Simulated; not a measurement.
# CeSb2O6H2, PBE: a self-consistent calculation at fixed positions

Program: an electronic-structure code (development build), plane waves with its own PAW datasets. The cell is a known structure type with other elements put in, at an estimated volume. It was generated, and needn't be a real material.

## Input

Lengths are in Å, energies in eV and positions fractional. Keys for the starting density, mixing and convergence are left out.

```yaml
crystal:
  lattice:
    - [2.98858805, 5.17638261, 0.0]
    - [-2.98858805, 5.17638261, 0.0]
    - [0.0, 0.0, 5.89728346]
  atoms:
    - { symbol: Ce, position: [0.0, 0.0, 0.5] }
    - { symbol: Sb, position: [0.6667, 0.6666, 0.19839] }
    - { symbol: Sb, position: [0.3333, 0.3334, 0.80161] }
    - { symbol: O, position: [0.81417, 0.81413, 0.2762] }
    - { symbol: O, position: [0.3717, 0.81417, 0.2762] }
    - { symbol: O, position: [0.81413, 0.3717, 0.2762] }
    - { symbol: O, position: [0.6283, 0.18587, 0.7238] }
    - { symbol: O, position: [0.18587, 0.18583, 0.7238] }
    - { symbol: O, position: [0.18583, 0.6283, 0.7238] }
    - { symbol: H, position: [0.6667, 0.6666, 0.941] }
    - { symbol: H, position: [0.3333, 0.3334, 0.059] }
kpoints:
  mp_grid: { grid: [4, 4, 3], shift: [0.0, 0.0, 0.5] }
magnetization:
  spin_polarized: false
scf:
  occupations: { method: fermi_dirac, width: 0.0174 }
hamiltonian:
  pseudopotentials: { kind: paw }
  xc: pbe
basis:
  ecutwfc: 420
```

## Result

- Free energy: -22967.2306 eV per cell, -2087.9301 eV per atom (its zero depends on the PAW datasets)
- Energy extrapolated to zero smearing: -22967.2306 eV per cell
- Valence electrons: 80
- k-points at the start of the run: 17
- Spin: not polarised

Electrons near each atom are the smooth valence density's integral over a sphere (radii in Å: Ce 1.40, Sb 1.40, O 0.95, H 0.66). The spheres may overlap, only waves up to 11 Å⁻¹ are summed, and the values aren't ionic charges.

| Atom | Electrons |
|---|---|
| Ce 1 | 9.20 |
| Sb 2 | 16.85 |
| Sb 3 | 16.85 |
| O 4 | 6.04 |
| O 5 | 6.04 |
| O 6 | 6.04 |
| O 7 | 6.04 |
| O 8 | 6.04 |
| O 9 | 6.04 |
| H 10 | 0.79 |
| H 11 | 0.79 |

Long-wave Fourier components of the smooth valence density, as its integral over the cell times exp(-iG·r), in electrons:

| h k l | d, Å | Re | Im |
|---|---|---|---|
| 0 0 1 | 5.897 | -4.73 | 0.00 |
| 0 1 0 | 5.176 | -3.53 | 0.00 |
| 1 0 0 | 5.176 | -3.52 | 0.00 |
| 1 1 0 | 5.176 | -3.52 | 0.00 |
| 0 1 1 | 3.890 | 17.4 | 0.00 |
| 0 1 -1 | 3.890 | -38.5 | 0.00 |
| 1 0 1 | 3.890 | 17.4 | 0.00 |
| 1 0 -1 | 3.890 | -38.5 | 0.00 |
| 1 1 1 | 3.890 | -38.5 | 0.00 |
| 1 1 -1 | 3.890 | 17.4 | 0.00 |
| 1 2 0 | 2.989 | 15.3 | 0.00 |
| 1 -1 0 | 2.989 | 15.3 | 0.00 |
| 2 1 0 | 2.989 | 15.3 | 0.00 |
| 0 0 2 | 2.949 | -34.0 | 0.00 |

This state isn't known to be the ground state.
